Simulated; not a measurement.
# Se2PdCl4, revPBE with spin-orbit coupling: a self-consistent calculation at fixed positions

Program: an electronic-structure code (development build), plane waves with its own PAW datasets. The cell is a known structure type with other elements put in, then strained and with its atoms displaced. It was generated, and needn't be a real material.

## Input

Lengths are in Å, energies in eV and positions fractional. Keys for the starting density, mixing and convergence are left out.

```yaml
crystal:
  lattice:
    - [6.951997, -0.005679, 0.001294]
    - [-0.005679, 6.99493, -0.019036]
    - [0.000816, -0.012011, 4.394038]
  atoms:
    - { symbol: Se, position: [0.988628, 0.522442, 0.539409] }
    - { symbol: Se, position: [0.494545, 0.008163, 0.475425] }
    - { symbol: Pd, position: [0.995763, 0.016234, 0.037119], spin: 1, spin_axis: [0.00019, -0.00273, 1.0] }
    - { symbol: Cl, position: [0.21986, 0.26002, 0.905828] }
    - { symbol: Cl, position: [0.791601, 0.202017, 0.961943] }
    - { symbol: Cl, position: [0.785128, 0.799327, 0.988218] }
    - { symbol: Cl, position: [0.242534, 0.781847, 0.011654] }
kpoints:
  mp_grid: { grid: [3, 3, 4], shift: [0.0, 0.0, 0.0] }
magnetization:
  noncollinear: true
  spin_orbit: true
scf:
  occupations: { method: fermi_dirac }
hamiltonian:
  pseudopotentials: { kind: paw_fr }
  xc: revpbe
basis:
  ecutwfc: 420
```

## Result

- Free energy: -22253.4429 eV per cell, -3179.0633 eV per atom (its zero depends on the PAW datasets)
- Energy extrapolated to zero smearing: -22253.4229 eV per cell
- Valence electrons: 78
- k-points at the start of the run: 36
- Spin: spinor wavefunctions
- Total spin moment of the cell: about (0.0, 0.1, 0.0) μB

Electrons near each atom are the smooth valence density's integral over a sphere (radii in Å: Se 1.40, Pd 1.40, Cl 1.28). The spheres may overlap, only waves up to 11 Å⁻¹ are summed, and the values aren't ionic charges. The spin moments are the program's own, under a smooth weight round each atom that overlaps its neighbours', so an atom can show some of a neighbour's spin and they needn't add up to the total.

| Atom | Electrons | Spin moment (x, y, z), μB |
|---|---|---|
| Se 1 | 14.40 | -0.35, 0.34, -1.04 |
| Se 2 | 14.38 | 0.36, -0.32, 1.07 |
| Pd 3 | 17.92 | 0.00, 0.00, 0.00 |
| Cl 4 | 6.14 | -0.02, 0.01, -0.03 |
| Cl 5 | 6.56 | 0.01, 0.00, 0.01 |
| Cl 6 | 6.30 | -0.01, 0.01, -0.02 |
| Cl 7 | 6.13 | 0.01, -0.01, 0.03 |

Long-wave Fourier components of the smooth valence density, as its integral over the cell times exp(-iG·r), in electrons:

| h k l | d, Å | Re | Im |
|---|---|---|---|
| 0 1 0 | 6.995 | 21.0 | -0.48 |
| 1 0 0 | 6.952 | 20.7 | 0.68 |
| 1 -1 0 | 4.935 | -10.9 | 1.35 |
| 1 1 0 | 4.927 | -11.2 | 1.51 |
| 0 0 1 | 4.394 | 7.85 | 1.87 |
| 0 1 -1 | 3.730 | 13.2 | 5.99 |
| 1 0 1 | 3.715 | 16.7 | 2.91 |
| 1 0 -1 | 3.714 | 15.5 | -2.26 |
| 0 1 1 | 3.712 | 18.4 | -9.15 |
| 0 2 0 | 3.497 | 20.6 | -4.85 |
| 2 0 0 | 3.476 | 20.6 | 5.14 |
| 1 -1 1 | 3.288 | 33.5 | 5.15 |
| 1 1 -1 | 3.285 | 35.4 | 4.94 |
| 1 -1 -1 | 3.275 | 34.0 | 8.93 |

This state isn't known to be the ground state.
